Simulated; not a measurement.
# BaMg2Si2, HSE06 with spin-orbit coupling: a self-consistent calculation at fixed positions

Program: an electronic-structure code (development build), plane waves with its own PAW datasets. The cell is strained, with displaced atoms. It was generated, and needn't be a real material.

## Input

Lengths are in Å, energies in eV and positions fractional. Keys for the starting density, mixing and convergence are left out.

```yaml
crystal:
  lattice:
    - [-0.008691, 4.523851, -0.003313]
    - [4.513941, -0.008691, 0.017359]
    - [2.231925, 2.261531, -5.363247]
  atoms:
    - { symbol: Ba, position: [0.98378, 0.967553, 0.967995] }
    - { symbol: Mg, position: [0.772103, 0.268811, 0.510776] }
    - { symbol: Mg, position: [0.234178, 0.785792, 0.486243] }
    - { symbol: Si, position: [0.418751, 0.346725, 0.217643] }
    - { symbol: Si, position: [0.608749, 0.599916, 0.787839] }
kpoints:
  mp_grid: { grid: [3, 3, 2], shift: [0, 0, 0] }
magnetization:
  noncollinear: true
  spin_orbit: true
scf:
  occupations: { method: fermi_dirac }
hamiltonian:
  pseudopotentials: { kind: paw_fr }
  xc: hse06
basis:
  ecutwfc: 420
```

## Result

The hybrid ran on the mesh above. Its free energy and density were then corrected to a 4×4×4 mesh, by adding the change that a PBE run showed between the two meshes.

- Free energy: -11074.5581 eV per cell, -2214.9116 eV per atom (its zero depends on the PAW datasets)
- Valence electrons: 38
- k-points at the start of the run: 10
- Spin: spinor wavefunctions, with every site's spin moment under 0.01 μB

Electrons near each atom are the smooth valence density's integral over a sphere (radii in Å: Ba 1.40, Mg 1.40, Si 1.40). The spheres may overlap, only waves up to 11 Å⁻¹ are summed, and the values aren't ionic charges.

| Atom | Electrons |
|---|---|
| Ba 1 | 7.46 |
| Mg 2 | 9.07 |
| Mg 3 | 9.12 |
| Si 4 | 3.43 |
| Si 5 | 3.44 |

Long-wave Fourier components of the smooth valence density, as the integral over the cell of the density times exp(-iG·r), in electrons:

| h k l | d, Å | Re | Im |
|---|---|---|---|
| 0 0 1 | 5.370 | -9.42 | 1.20 |
| 0 1 0 | 4.173 | 3.21 | 0.44 |
| 1 0 1 | 4.171 | -1.10 | 2.02 |
| 1 0 0 | 4.167 | 3.76 | 0.84 |
| 0 1 1 | 4.150 | 1.72 | 1.52 |
| 1 -1 0 | 3.201 | -8.04 | -3.21 |
| 1 1 1 | 3.189 | -8.39 | 4.59 |
| 0 1 -1 | 2.816 | 2.42 | 0.60 |
| 1 0 2 | 2.809 | 7.44 | 1.29 |
| 1 0 -1 | 2.805 | 3.21 | -0.35 |
| 0 1 2 | 2.795 | 1.78 | 2.02 |
| 1 -1 1 | 2.758 | 15.9 | 2.41 |
| 1 1 0 | 2.747 | 16.3 | -1.75 |
| 1 -1 -1 | 2.742 | 16.8 | 0.90 |

This state isn't known to be the ground state.
